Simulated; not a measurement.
# RuSeIr, PBE: a self-consistent calculation at fixed positions

Program: an electronic-structure code (development build), plane waves with its own PAW datasets. The cell is a known structure type with other elements put in, then strained and with its atoms displaced. It was generated, and needn't be a real material.

## Input

Lengths are in Å, energies in eV and positions fractional. Keys for the starting density, mixing and convergence are left out.

```yaml
crystal:
  lattice:
    - [0.002945, 3.066837, 2.945635]
    - [3.050722, -0.021017, 2.969597]
    - [3.024073, 3.064149, 0.005633]
  atoms:
    - { symbol: Ru, position: [0.973703, 0.977819, 0.073712] }
    - { symbol: Se, position: [0.282873, 0.277549, 0.203437] }
    - { symbol: Ir, position: [0.499176, 0.56497, 0.44952] }
kpoints:
  mp_grid: { grid: [5, 5, 5], shift: [0.0, 0.0, 0.0] }
magnetization:
  spin_polarized: false
scf:
  occupations: { method: fermi_dirac }
  lower_state_search: "off"
hamiltonian:
  pseudopotentials: { kind: paw }
  xc: pbe
basis:
  ecutwfc: 420
```

## Result

- Free energy: -23281.0787 eV per cell, -7760.3596 eV per atom (its zero depends on the PAW datasets)
- Energy extrapolated to zero smearing: -23281.0332 eV per cell
- Valence electrons: 49
- k-points at the start of the run: 63
- Spin: not polarised

Electrons near each atom are the smooth valence density's integral over a sphere (radii in Å: Ru 1.40, Se 1.40, Ir 1.40). The spheres may overlap, only waves up to 11 Å⁻¹ are summed, and the values aren't ionic charges.

| Atom | Electrons |
|---|---|
| Ru 1 | 15.09 |
| Se 2 | 15.37 |
| Ir 3 | 15.91 |

Long-wave Fourier components of the smooth valence density, as its integral over the cell times exp(-iG·r), in electrons:

| h k l | d, Å | Re | Im |
|---|---|---|---|
| 0 1 0 | 3.516 | -1.63 | -5.50 |
| 1 1 1 | 3.484 | 0.50 | 10.9 |
| 1 0 0 | 3.478 | -2.97 | -9.69 |
| 0 0 1 | 3.475 | 2.35 | -19.6 |
| 1 0 1 | 3.076 | 8.14 | -0.61 |
| 0 1 1 | 3.036 | 8.42 | -5.34 |
| 1 1 0 | 2.955 | 8.11 | 3.01 |
| 1 -1 0 | 2.169 | 21.0 | 2.53 |
| 1 1 2 | 2.152 | 19.8 | -0.61 |
| 0 1 -1 | 2.137 | 17.5 | -4.32 |
| 1 2 1 | 2.128 | 20.0 | -5.26 |
| 2 1 1 | 2.124 | 20.6 | -2.84 |
| 1 0 -1 | 2.107 | 18.2 | -2.10 |
| 1 -1 1 | 1.854 | 2.76 | -12.3 |

This state isn't known to be the ground state.
